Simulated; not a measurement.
# NbF6GdBa2, a composed functional +U: a self-consistent calculation at fixed positions

Program: an electronic-structure code (development build), plane waves with its own PAW datasets. The cell is a known structure type with other elements put in, then strained and with its atoms displaced. It was generated, and needn't be a real material.

## Input

Lengths are in Å, energies in eV and positions fractional. Keys for the starting density, mixing and convergence are left out.

```yaml
crystal:
  lattice:
    - [0.003085, 6.096443, 0.024466]
    - [6.129989, 0.003085, -0.061078]
    - [3.109913, 3.032389, -4.31681]
  symmetry: { detect: false, time_reversal: true }
  atoms:
    - { symbol: Nb, position: [0.507681, 0.492745, 0.997838] }
    - { symbol: F, position: [0.256833, 0.272082, 0.460004] }
    - { symbol: F, position: [0.738608, 0.733032, 0.519172] }
    - { symbol: Gd, position: [0.017013, 0.995547, 0.98981] }
    - { symbol: F, position: [0.29905, 0.244068, 0.993921] }
    - { symbol: F, position: [0.250651, 0.701636, 0.002634] }
    - { symbol: F, position: [0.704482, 0.751523, 0.002342] }
    - { symbol: F, position: [0.756869, 0.291024, 0.009838] }
    - { symbol: Ba, position: [0.769908, 0.251415, 0.479004] }
    - { symbol: Ba, position: [0.245854, 0.750482, 0.508154] }
kpoints:
  mp_grid: { grid: [4, 4, 4], shift: [0.0, 0.0, 0.5] }
magnetization:
  spin_polarized: false
scf:
  occupations: { method: fermi_dirac, width: 0.0942 }
hamiltonian:
  pseudopotentials: { kind: paw }
  xc: { exchange: rpbe, correlation: vwn5 }
  hubbard:
    projectors: all-electron-ortho-atomic
    sites: [{ species: Gd, l: f, u_eff: 7.41 }]
basis:
  ecutwfc: 420
```

## Result

- Free energy: -30987.5735 eV per cell, -3098.7574 eV per atom (its zero depends on the PAW datasets)
- Energy extrapolated to zero smearing: -30987.4065 eV per cell
- Valence electrons: 93
- k-points at the start of the run: 32
- Spin: not polarised

Electrons near each atom are the smooth valence density's integral over a sphere (radii in Å: Nb 1.40, F 0.96, Gd 1.40, Ba 1.40). The spheres may overlap, only waves up to 11 Å⁻¹ are summed, and the values aren't ionic charges.

| Atom | Electrons |
|---|---|
| Nb 1 | 12.25 |
| F 2 | 6.82 |
| F 3 | 6.80 |
| Gd 4 | 16.22 |
| F 5 | 6.81 |
| F 6 | 6.81 |
| F 7 | 6.81 |
| F 8 | 6.82 |
| Ba 9 | 7.50 |
| Ba 10 | 7.50 |

Eigenvalues of the Hubbard occupation matrices (for one spin):

- Gd 4 4f: 0.00 0.00 0.00 0.99 0.99 0.99 1.00

Long-wave Fourier components of the smooth valence density, as its integral over the cell times exp(-iG·r), in electrons:

| h k l | d, Å | Re | Im |
|---|---|---|---|
| 0 1 1 | 5.038 | -0.84 | 0.72 |
| 1 0 0 | 4.992 | 1.06 | -1.07 |
| 1 0 1 | 4.954 | 0.05 | -0.43 |
| 0 1 0 | 4.944 | -0.47 | -0.09 |
| 1 1 1 | 4.325 | 23.7 | 0.22 |
| 1 -1 0 | 4.320 | 23.7 | -1.57 |
| 0 0 1 | 4.298 | 24.2 | -0.60 |
| 1 -1 -1 | 3.078 | 13.8 | -3.48 |
| 0 2 1 | 3.064 | 15.8 | 2.13 |
| 1 1 2 | 3.061 | 14.0 | -1.63 |
| 2 0 1 | 3.048 | 15.5 | -0.54 |
| 1 1 0 | 3.036 | 13.9 | -1.29 |
| 1 -1 1 | 3.017 | 14.0 | -1.59 |
| 1 -2 -1 | 2.624 | 13.4 | -1.66 |

This state isn't known to be the ground state.
